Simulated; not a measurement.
# TlCl, r2SCAN: a self-consistent calculation at fixed positions

Program: an electronic-structure code (development build), plane waves with its own PAW datasets. The cell is a known structure type with other elements put in, then strained and with its atoms displaced. It was generated, and needn't be a real material.

## Input

Lengths are in Å, energies in eV and positions fractional. Keys for the starting density, mixing and convergence are left out.

```yaml
crystal:
  lattice:
    - [3.835505, 0.008334, 0.010253]
    - [0.008334, 3.823049, -0.006812]
    - [0.010253, -0.006812, 3.811458]
  atoms:
    - { symbol: Tl, position: [0.004016, 0.001741, 0.014471] }
    - { symbol: Cl, position: [0.517145, 0.525463, 0.453758] }
kpoints:
  mp_grid: { grid: [5, 5, 5], shift: [0.5, 0.0, 0.0] }
magnetization:
  spin_polarized: false
scf:
  occupations: { method: fermi_dirac }
  lower_state_search: "off"
hamiltonian:
  pseudopotentials: { kind: paw }
  xc: r2scan
basis:
  ecutwfc: 500
```

## Result

- Free energy: -12544.4430 eV per cell, -6272.2215 eV per atom (its zero depends on the PAW datasets)
- Energy extrapolated to zero smearing: -12544.4430 eV per cell
- Valence electrons: 20
- k-points at the start of the run: 63
- Spin: not polarised

Electrons near each atom are the smooth valence density's integral over a sphere (radii in Å: Tl 1.40, Cl 1.28). The spheres may overlap, only waves up to 11 Å⁻¹ are summed, and the values aren't ionic charges.

| Atom | Electrons |
|---|---|
| Tl 1 | 11.13 |
| Cl 2 | 6.19 |

Long-wave Fourier components of the smooth valence density, as the integral over the cell of the density times exp(-iG·r), in electrons:

| h k l | d, Å | Re | Im |
|---|---|---|---|
| 1 0 0 | 3.835 | 3.89 | 0.28 |
| 0 1 0 | 3.823 | 3.93 | 0.64 |
| 0 0 1 | 3.811 | 4.03 | -2.09 |
| 1 1 0 | 2.714 | 9.09 | -1.03 |
| 1 0 1 | 2.711 | 9.10 | -0.16 |
| 0 1 -1 | 2.704 | 8.84 | -0.84 |
| 1 -1 0 | 2.702 | 9.14 | 0.07 |
| 1 0 -1 | 2.696 | 8.88 | -0.77 |
| 0 1 1 | 2.694 | 9.06 | -0.23 |
| 1 1 1 | 2.212 | 2.77 | -0.63 |
| 1 -1 1 | 2.211 | 2.89 | -1.11 |
| 1 1 -1 | 2.209 | 3.08 | 1.23 |
| 1 -1 -1 | 2.198 | 2.83 | 0.78 |
| 2 0 0 | 1.918 | 4.66 | -0.43 |

This state isn't known to be the ground state.
